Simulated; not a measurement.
# Cr8As6, PBE: a self-consistent calculation at fixed positions

Program: an electronic-structure code (development build), plane waves with its own PAW datasets. The cell is strained, with displaced atoms. It was generated, and needn't be a real material.

## Input

Lengths are in Å, energies in eV and positions fractional. Keys for the starting density, mixing and convergence are left out.

```yaml
crystal:
  lattice:
    - [0.019354, 3.619931, -0.075359]
    - [6.486065, -1.77399, -0.095018]
    - [2.121081, 0.204178, -9.116601]
  atoms:
    - { symbol: Cr, position: [0.668301, 0.335183, 0.55856] }
    - { symbol: As, position: [0.843402, 0.642685, 0.653792] }
    - { symbol: Cr, position: [0.433566, 0.873245, 0.714243] }
    - { symbol: As, position: [0.364196, 0.74735, 0.973219] }
    - { symbol: Cr, position: [0.027789, 0.00035, 0.484039] }
    - { symbol: Cr, position: [0.555328, 0.143215, 0.286203] }
    - { symbol: As, position: [0.63327, 0.293697, 0.013929] }
    - { symbol: Cr, position: [0.363445, 0.722077, 0.452018] }
    - { symbol: As, position: [0.914823, 0.855486, 0.269515] }
    - { symbol: As, position: [0.201884, 0.393913, 0.354959] }
    - { symbol: As, position: [0.066267, 0.121995, 0.74084] }
    - { symbol: Cr, position: [0.007603, 0.018129, 0.992474] }
    - { symbol: Cr, position: [0.209717, 0.448447, 0.823276] }
    - { symbol: Cr, position: [0.817765, 0.574833, 0.168133] }
kpoints:
  mp_grid: { grid: [5, 3, 2], shift: [0.5, 0.0, 0.5] }
magnetization:
  spin_polarized: false
scf:
  occupations: { method: fermi_dirac }
  lower_state_search: "off"
hamiltonian:
  pseudopotentials: { kind: paw }
  xc: pbe
basis:
  ecutwfc: 420
```

## Result

- Free energy: -56157.3215 eV per cell, -4011.2372 eV per atom (its zero depends on the PAW datasets)
- Energy extrapolated to zero smearing: -56156.9235 eV per cell
- Valence electrons: 202
- k-points at the start of the run: 15
- Spin: not polarised

Electrons near each atom are the smooth valence density's integral over a sphere (radii in Å: Cr 1.40, As 1.40). The spheres may overlap, only waves up to 11 Å⁻¹ are summed, and the values aren't ionic charges.

| Atom | Electrons |
|---|---|
| Cr 1 | 13.36 |
| As 2 | 14.58 |
| Cr 3 | 13.69 |
| As 4 | 14.27 |
| Cr 5 | 13.69 |
| Cr 6 | 13.48 |
| As 7 | 14.23 |
| Cr 8 | 13.61 |
| As 9 | 14.55 |
| As 10 | 14.38 |
| As 11 | 14.50 |
| Cr 12 | 13.55 |
| Cr 13 | 13.50 |
| Cr 14 | 13.55 |

Long-wave Fourier components of the smooth valence density, as its integral over the cell times exp(-iG·r), in electrons:

| h k l | d, Å | Re | Im |
|---|---|---|---|
| 0 0 1 | 9.066 | -9.72 | 2.17 |
| 0 1 0 | 6.297 | 5.14 | 4.94 |
| 0 1 1 | 5.896 | -1.64 | -2.27 |
| 0 1 -1 | 4.662 | 0.17 | -3.79 |
| 0 0 2 | 4.533 | -0.66 | 5.48 |
| 0 1 2 | 4.202 | 9.07 | 3.45 |
| 1 0 0 | 3.477 | 10.6 | -2.68 |
| 1 -1 0 | 3.476 | 5.34 | -6.02 |
| 1 0 1 | 3.371 | 12.2 | 2.42 |
| 0 1 -2 | 3.312 | -7.31 | -5.89 |
| 1 -1 -1 | 3.276 | 10.3 | 2.91 |
| 0 2 1 | 3.231 | 3.17 | -1.75 |
| 1 -1 1 | 3.216 | -18.1 | -1.05 |
| 0 2 0 | 3.148 | -4.86 | 5.99 |

This state isn't known to be the ground state.
